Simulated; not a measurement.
# C3Tl2La2, r2SCAN: a self-consistent calculation at fixed positions

Program: an electronic-structure code (development build), plane waves with its own PAW datasets. The cell is a known structure type with other elements put in, then strained and with its atoms displaced. It was generated, and needn't be a real material.

## Input

Lengths are in Å, energies in eV and positions fractional. Keys for the starting density, mixing and convergence are left out.

```yaml
crystal:
  lattice:
    - [0.017795, 3.651279, 0.00157]
    - [6.306194, -1.794511, 0.005886]
    - [2.260276, 0.008682, -5.702821]
  atoms:
    - { symbol: C, position: [0.723825, 0.454575, 0.748318] }
    - { symbol: C, position: [0.278012, 0.467802, 0.310661] }
    - { symbol: C, position: [0.982653, 0.99506, 0.987334] }
    - { symbol: Tl, position: [0.132628, 0.248215, 0.702823] }
    - { symbol: Tl, position: [0.817004, 0.660944, 0.36432] }
    - { symbol: La, position: [0.435788, 0.833688, 0.856956] }
    - { symbol: La, position: [0.625317, 0.200508, 0.139547] }
kpoints:
  mp_grid: { grid: [5, 3, 3], shift: [0.0, 0.5, 0.0] }
magnetization:
  spin_polarized: false
scf:
  occupations: { method: fermi_dirac }
  lower_state_search: "off"
hamiltonian:
  pseudopotentials: { kind: paw }
  xc: r2scan
basis:
  ecutwfc: 500
```

## Result

- Free energy: -36194.1767 eV per cell, -5170.5967 eV per atom (its zero depends on the PAW datasets)
- Energy extrapolated to zero smearing: -36194.1327 eV per cell
- Valence electrons: 60
- k-points at the start of the run: 23
- Spin: not polarised

Electrons near each atom are the smooth valence density's integral over a sphere (radii in Å: C 1.06, Tl 1.40, La 1.40). The spheres may overlap, only waves up to 11 Å⁻¹ are summed, and the values aren't ionic charges.

| Atom | Electrons |
|---|---|
| C 1 | 3.66 |
| C 2 | 3.60 |
| C 3 | 4.13 |
| Tl 4 | 11.98 |
| Tl 5 | 11.59 |
| La 6 | 8.44 |
| La 7 | 8.38 |

Long-wave Fourier components of the smooth valence density, as its integral over the cell times exp(-iG·r), in electrons:

| h k l | d, Å | Re | Im |
|---|---|---|---|
| 0 1 0 | 5.873 | -2.40 | -3.94 |
| 0 0 1 | 5.705 | 2.33 | 2.80 |
| 0 1 1 | 5.145 | 18.2 | 2.60 |
| 0 1 -1 | 3.500 | 3.44 | -6.41 |
| 1 0 0 | 3.496 | 2.42 | 3.36 |
| 1 -1 0 | 3.477 | 5.48 | -0.62 |
| 1 0 1 | 3.136 | 3.73 | 1.23 |
| 1 -1 -1 | 3.125 | 1.27 | 0.84 |
| 0 2 1 | 3.119 | -7.40 | 1.68 |
| 0 1 2 | 3.043 | -10.5 | 1.88 |
| 0 2 0 | 2.937 | -8.14 | -2.71 |
| 0 0 2 | 2.853 | -9.38 | 4.78 |
| 1 0 -1 | 2.846 | -12.2 | -2.31 |
| 1 -1 1 | 2.834 | -12.6 | 3.27 |

This state isn't known to be the ground state.
